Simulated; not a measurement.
# Ag3Ge2CaZnCl3, a composed functional: a self-consistent calculation at fixed positions

Program: an electronic-structure code (development build), plane waves with its own PAW datasets. The cell is a stack of two films. It was generated, and needn't be a real material.

## Input

Lengths are in Å, energies in eV and positions fractional. Keys for the starting density, mixing and convergence are left out.

```yaml
crystal:
  lattice:
    - [4.537382, 0.001532, 0.005723]
    - [0.001532, 4.546925, 0.039233]
    - [0.014047, 0.096304, 11.079096]
  atoms:
    - { symbol: Ag, position: [0.969837, 0.648903, 0.358318] }
    - { symbol: Ag, position: [0.445252, 0.119732, 0.381631] }
    - { symbol: Ge, position: [0.435469, 0.593488, 0.293434] }
    - { symbol: Ge, position: [0.479153, 0.616994, 0.063559] }
    - { symbol: Ca, position: [0.939325, 0.073608, 0.162269] }
    - { symbol: Zn, position: [0.20145, 0.790945, 0.848293] }
    - { symbol: Ag, position: [0.79803, 0.306212, 0.629106] }
    - { symbol: Cl, position: [0.261997, 0.775458, 0.628151] }
    - { symbol: Cl, position: [0.729499, 0.81171, 0.857195] }
    - { symbol: Cl, position: [0.217553, 0.288886, 0.863667] }
kpoints:
  mp_grid: { grid: [4, 4, 2], shift: [0.0, 0.5, 0.0] }
magnetization:
  spin_polarized: false
scf:
  occupations: { method: fermi_dirac }
  lower_state_search: "off"
hamiltonian:
  pseudopotentials: { kind: paw }
  xc:
    exchange: { pbe: { weight: 1.0, kappa: 0.637, mu: 0.2705 } }
    correlation: lyp
basis:
  ecutwfc: 420
```

## Result

- Free energy: -39924.0283 eV per cell, -3992.4028 eV per atom (its zero depends on the PAW datasets)
- Energy extrapolated to zero smearing: -39923.9654 eV per cell
- Valence electrons: 128
- k-points at the start of the run: 16
- Spin: not polarised

Electrons near each atom are the smooth valence density's integral over a sphere (radii in Å: Ag 1.40, Ge 1.40, Ca 1.40, Zn 1.40, Cl 1.28). The spheres may overlap, only waves up to 11 Å⁻¹ are summed, and the values aren't ionic charges.

| Atom | Electrons |
|---|---|
| Ag 1 | 18.24 |
| Ag 2 | 18.12 |
| Ge 3 | 13.39 |
| Ge 4 | 12.76 |
| Ca 5 | 8.37 |
| Zn 6 | 11.61 |
| Ag 7 | 17.72 |
| Cl 8 | 6.17 |
| Cl 9 | 6.37 |
| Cl 10 | 6.33 |

Long-wave Fourier components of the smooth valence density, as its integral over the cell times exp(-iG·r), in electrons:

| h k l | d, Å | Re | Im |
|---|---|---|---|
| 0 0 1 | 11.078 | -13.4 | -15.2 |
| 0 0 2 | 5.539 | -14.3 | 22.2 |
| 0 1 0 | 4.546 | -11.0 | 12.8 |
| 1 0 0 | 4.537 | -7.28 | -5.44 |
| 0 1 1 | 4.232 | 8.54 | 21.1 |
| 1 0 1 | 4.202 | -7.43 | 3.81 |
| 1 0 -1 | 4.195 | -0.43 | -21.5 |
| 0 1 -1 | 4.181 | -7.63 | 9.29 |
| 0 0 3 | 3.693 | 24.4 | -1.60 |
| 0 1 2 | 3.544 | -17.4 | 0.33 |
| 1 0 2 | 3.514 | 15.9 | -0.71 |
| 1 0 -2 | 3.506 | -29.2 | 5.86 |
| 0 1 -2 | 3.485 | 19.9 | -9.60 |
| 1 1 0 | 3.213 | 17.6 | -1.14 |

This state isn't known to be the ground state.
